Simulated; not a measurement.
# F8S8Hg12, a composed functional: a self-consistent calculation at fixed positions

Program: an electronic-structure code (development build), plane waves with its own PAW datasets. The cell is disordered. It was generated, and needn't be a real material.

## Input

Lengths are in Å, energies in eV and positions fractional. Keys for the starting density, mixing and convergence are left out.

```yaml
crystal:
  lattice:
    - [6.401299, 0.263807, 0.928128]
    - [-0.78702, 10.097426, 1.040082]
    - [-0.491446, -0.481758, 8.491985]
  atoms:
    - { symbol: F, position: [0.589076, 0.075376, 0.385029] }
    - { symbol: F, position: [0.385879, 0.678961, 0.752237] }
    - { symbol: F, position: [0.046086, 0.192413, 0.849333] }
    - { symbol: F, position: [0.040323, 0.006349, 0.931784] }
    - { symbol: F, position: [0.536172, 0.122408, 0.726561] }
    - { symbol: F, position: [0.703126, 0.71061, 0.165928] }
    - { symbol: F, position: [0.655995, 0.704376, 0.628034] }
    - { symbol: F, position: [0.92962, 0.339207, 0.725338] }
    - { symbol: S, position: [0.585647, 0.349124, 0.666647] }
    - { symbol: S, position: [0.545187, 0.913241, 0.21292] }
    - { symbol: S, position: [0.824563, 0.807242, 0.388933] }
    - { symbol: S, position: [0.505113, 0.403443, 0.139343] }
    - { symbol: S, position: [0.357111, 0.194357, 0.974166] }
    - { symbol: S, position: [0.22845, 0.471433, 0.726438] }
    - { symbol: S, position: [0.124684, 0.485074, 0.074483] }
    - { symbol: S, position: [0.707102, 0.284848, 0.369161] }
    - { symbol: Hg, position: [0.46112, 0.911366, 0.895471] }
    - { symbol: Hg, position: [0.422747, 0.88773, 0.547573] }
    - { symbol: Hg, position: [0.767383, 0.149029, 0.077925] }
    - { symbol: Hg, position: [0.063049, 0.439703, 0.423499] }
    - { symbol: Hg, position: [0.035482, 0.716801, 0.6542] }
    - { symbol: Hg, position: [0.047539, 0.762722, 0.004336] }
    - { symbol: Hg, position: [0.119262, 0.001296, 0.233842] }
    - { symbol: Hg, position: [0.237715, 0.711791, 0.312962] }
    - { symbol: Hg, position: [0.682512, 0.597413, 0.903582] }
    - { symbol: Hg, position: [0.610343, 0.553394, 0.406607] }
    - { symbol: Hg, position: [0.861319, 0.03404, 0.581206] }
    - { symbol: Hg, position: [0.282254, 0.187439, 0.525126] }
kpoints:
  mp_grid: { grid: [3, 2, 2], shift: [0.0, 0.5, 0.5] }
magnetization:
  spin_polarized: false
scf:
  occupations: { method: fermi_dirac, width: 0.0544 }
  lower_state_search: "off"
hamiltonian:
  pseudopotentials: { kind: paw }
  xc: { exchange: r2scan, correlation: pbesol }
basis:
  ecutwfc: 500
```

## Result

- Free energy: -179838.9120 eV per cell, -6422.8183 eV per atom (its zero depends on the PAW datasets)
- Energy extrapolated to zero smearing: -179838.8486 eV per cell
- Valence electrons: 344
- k-points at the start of the run: 6
- Spin: not polarised

Electrons near each atom are the smooth valence density's integral over a sphere (radii in Å: F 0.96, S 1.32, Hg 1.40). The spheres may overlap, only waves up to 11 Å⁻¹ are summed, and the values aren't ionic charges.

| Atom | Electrons |
|---|---|
| F 1 | 6.69 |
| F 2 | 6.66 |
| F 3 | 6.59 |
| F 4 | 6.63 |
| F 5 | 6.66 |
| F 6 | 6.68 |
| F 7 | 6.70 |
| F 8 | 6.58 |
| S 9 | 4.88 |
| S 10 | 5.04 |
| S 11 | 5.07 |
| S 12 | 4.92 |
| S 13 | 4.84 |
| S 14 | 4.84 |
| S 15 | 4.93 |
| S 16 | 5.04 |
| Hg 17 | 18.40 |
| Hg 18 | 18.47 |
| Hg 19 | 18.33 |
| Hg 20 | 18.40 |
| Hg 21 | 18.44 |
| Hg 22 | 18.41 |
| Hg 23 | 18.42 |
| Hg 24 | 18.51 |
| Hg 25 | 18.32 |
| Hg 26 | 18.38 |
| Hg 27 | 18.34 |
| Hg 28 | 18.39 |

Long-wave Fourier components of the smooth valence density, as its integral over the cell times exp(-iG·r), in electrons:

| h k l | d, Å | Re | Im |
|---|---|---|---|
| 0 1 0 | 10.165 | 27.4 | 38.7 |
| 0 0 1 | 8.479 | -29.8 | 5.77 |
| 0 1 1 | 6.685 | 8.34 | 11.0 |
| 1 0 0 | 6.449 | 5.14 | -4.27 |
| 0 1 -1 | 6.350 | 12.5 | 5.59 |
| 1 -1 0 | 5.510 | -15.0 | -6.88 |
| 1 1 0 | 5.383 | 8.03 | -16.3 |
| 1 0 1 | 5.356 | 1.88 | 9.84 |
| 0 2 0 | 5.083 | -3.07 | -35.5 |
| 1 0 -1 | 4.935 | 14.0 | 23.8 |
| 1 1 1 | 4.761 | 26.2 | -23.7 |
| 1 -1 1 | 4.716 | -1.29 | -14.8 |
| 1 -1 -1 | 4.530 | 7.03 | -11.2 |
| 0 2 1 | 4.463 | -8.81 | -25.3 |

This state isn't known to be the ground state.
